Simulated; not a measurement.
# CaF6TiEu, a composed functional: a self-consistent calculation at fixed positions

Program: an electronic-structure code (development build), plane waves with its own PAW datasets. The cell is a crystal's, with a point defect. It was generated, and needn't be a real material.

## Input

Lengths are in Å, energies in eV and positions fractional. Keys for the starting density, mixing and convergence are left out.

```yaml
crystal:
  lattice:
    - [2.836635, 1.831176, 5.110596]
    - [-3.224347, 2.075445, 5.261658]
    - [-2.818948, -5.286904, -0.083887]
  atoms:
    - { symbol: Ca, position: [0.009246, 0.49348, 0.509723] }
    - { symbol: F, position: [0.471429, 0.719492, 0.22524] }
    - { symbol: F, position: [0.979936, 0.221491, 0.740098] }
    - { symbol: F, position: [0.965659, 0.235975, 0.245569] }
    - { symbol: F, position: [0.532738, 0.28157, 0.773494] }
    - { symbol: F, position: [0.033831, 0.764393, 0.764706] }
    - { symbol: F, position: [0.048514, 0.760511, 0.277574] }
    - { symbol: Ti, position: [0.008948, 0.990965, 0.992846] }
    - { symbol: Eu, position: [0.48925, 0.773375, 0.777761] }
kpoints:
  mp_grid: { grid: [4, 4, 4], shift: [0.5, 0.0, 0.5] }
magnetization:
  spin_polarized: false
scf:
  occupations: { method: fermi_dirac }
  lower_state_search: "off"
hamiltonian:
  pseudopotentials: { kind: paw }
  xc:
    exchange: { pbe: { weight: 1.0, kappa: 0.668, mu: 0.1598 } }
    correlation: pbesol
basis:
  ecutwfc: 420
```

## Result

- Free energy: -17820.5910 eV per cell, -1980.0657 eV per atom (its zero depends on the PAW datasets)
- Energy extrapolated to zero smearing: -17820.0180 eV per cell
- Valence electrons: 81
- k-points at the start of the run: 32
- Spin: not polarised

Electrons near each atom are the smooth valence density's integral over a sphere (radii in Å: Ca 1.40, F 0.96, Ti 1.40, Eu 1.40). The spheres may overlap, only waves up to 11 Å⁻¹ are summed, and the values aren't ionic charges.

| Atom | Electrons |
|---|---|
| Ca 1 | 8.49 |
| F 2 | 6.70 |
| F 3 | 6.68 |
| F 4 | 6.68 |
| F 5 | 6.69 |
| F 6 | 6.72 |
| F 7 | 6.66 |
| Ti 8 | 11.17 |
| Eu 9 | 14.69 |

Long-wave Fourier components of the smooth valence density, as its integral over the cell times exp(-iG·r), in electrons:

| h k l | d, Å | Re | Im |
|---|---|---|---|
| 0 1 0 | 5.255 | 4.16 | 13.6 |
| 1 1 0 | 5.122 | 14.1 | -13.3 |
| 0 0 1 | 5.000 | 5.47 | 13.9 |
| 1 0 -1 | 4.827 | -1.49 | 11.6 |
| 1 1 -1 | 4.533 | 16.1 | -1.41 |
| 1 0 0 | 4.308 | 15.8 | -2.65 |
| 0 1 1 | 4.276 | 15.9 | 5.17 |
| 1 2 0 | 3.248 | 12.4 | -2.23 |
| 0 1 -1 | 3.199 | 12.6 | 0.14 |
| 2 1 -1 | 3.052 | 12.4 | 2.13 |
| 1 1 1 | 3.049 | 12.6 | -3.09 |
| 1 -1 -1 | 3.021 | 11.1 | 1.12 |
| 1 0 -2 | 2.989 | 10.7 | 2.03 |
| 1 2 -1 | 2.808 | -3.42 | -9.72 |

This state isn't known to be the ground state.
